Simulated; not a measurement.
# Ni9Er3, r2SCAN: a self-consistent calculation at fixed positions

Program: an electronic-structure code (development build), plane waves with its own PAW datasets. The cell is a known structure type with other elements put in, at an estimated volume. It was generated, and needn't be a real material.

## Input

Lengths are in Å, energies in eV and positions fractional. Keys for the starting density, mixing and convergence are left out.

```yaml
crystal:
  lattice:
    - [5.26090455, 0.0, 0.0]
    - [-2.63045227, 4.55607773, 0.0]
    - [-2.63045227, 1.51868921, 8.76741558]
  atoms:
    - { symbol: Ni, position: [0.56867, 0.43133, 0.22959] }
    - { symbol: Ni, position: [0.56867, 0.90775, 0.22959] }
    - { symbol: Ni, position: [0.09225, 0.43133, 0.22959] }
    - { symbol: Ni, position: [0.43133, 0.56867, 0.77041] }
    - { symbol: Ni, position: [0.90775, 0.56867, 0.77041] }
    - { symbol: Ni, position: [0.43133, 0.09225, 0.77041] }
    - { symbol: Er, position: [0.13442, 0.86558, 0.40326] }
    - { symbol: Er, position: [0.86558, 0.13442, 0.59674] }
    - { symbol: Ni, position: [0.33243, 0.66757, 0.99729] }
    - { symbol: Ni, position: [0.66757, 0.33243, 0.00271] }
    - { symbol: Ni, position: [0.5, 0.5, 0.5] }
    - { symbol: Er, position: [0.0, 0.0, 0.0] }
kpoints:
  mp_grid: { grid: [4, 4, 2], shift: [0.0, 0.0, 0.0] }
magnetization:
  spin_polarized: false
scf:
  occupations: { method: fermi_dirac }
hamiltonian:
  pseudopotentials: { kind: paw }
  xc: r2scan
basis:
  ecutwfc: 500
```

## Result

- Free energy: -88898.1131 eV per cell, -7408.1761 eV per atom (its zero depends on the PAW datasets)
- Energy extrapolated to zero smearing: -88897.2903 eV per cell
- Valence electrons: 228
- k-points at the start of the run: 20 (the crystal's symmetry wasn't imposed)
- Spin: not polarised

Electrons near each atom are the smooth valence density's integral over a sphere (radii in Å: Ni 1.38, Er 1.40). The spheres may overlap, only waves up to 11 Å⁻¹ are summed, and the values aren't ionic charges.

| Atom | Electrons |
|---|---|
| Ni 1 | 17.48 |
| Ni 2 | 17.48 |
| Ni 3 | 17.48 |
| Ni 4 | 17.48 |
| Ni 5 | 17.48 |
| Ni 6 | 17.48 |
| Er 7 | 19.93 |
| Er 8 | 19.93 |
| Ni 9 | 17.53 |
| Ni 10 | 17.53 |
| Ni 11 | 17.31 |
| Er 12 | 19.82 |

Long-wave Fourier components of the smooth valence density, as its integral over the cell times exp(-iG·r), in electrons:

| h k l | d, Å | Re | Im |
|---|---|---|---|
| 0 0 1 | 8.767 | 17.4 | 0.00 |
| 0 1 0 | 4.489 | -21.0 | 0.00 |
| 1 0 0 | 4.489 | -21.0 | 0.00 |
| 1 -1 -1 | 4.489 | -21.0 | 0.00 |
| 0 0 2 | 4.384 | -14.2 | 0.00 |
| 1 0 -1 | 4.305 | 0.19 | 0.00 |
| 1 -1 0 | 4.305 | 0.20 | 0.00 |
| 0 1 1 | 4.305 | 0.20 | 0.00 |
| 0 1 -1 | 3.745 | -10.0 | 0.00 |
| 1 0 1 | 3.745 | -10.0 | 0.00 |
| 1 -1 -2 | 3.745 | -10.0 | 0.00 |
| 1 0 -2 | 3.444 | -3.41 | 0.00 |
| 1 -1 1 | 3.444 | -3.41 | 0.00 |
| 0 1 2 | 3.444 | -3.41 | 0.00 |

This state isn't known to be the ground state.
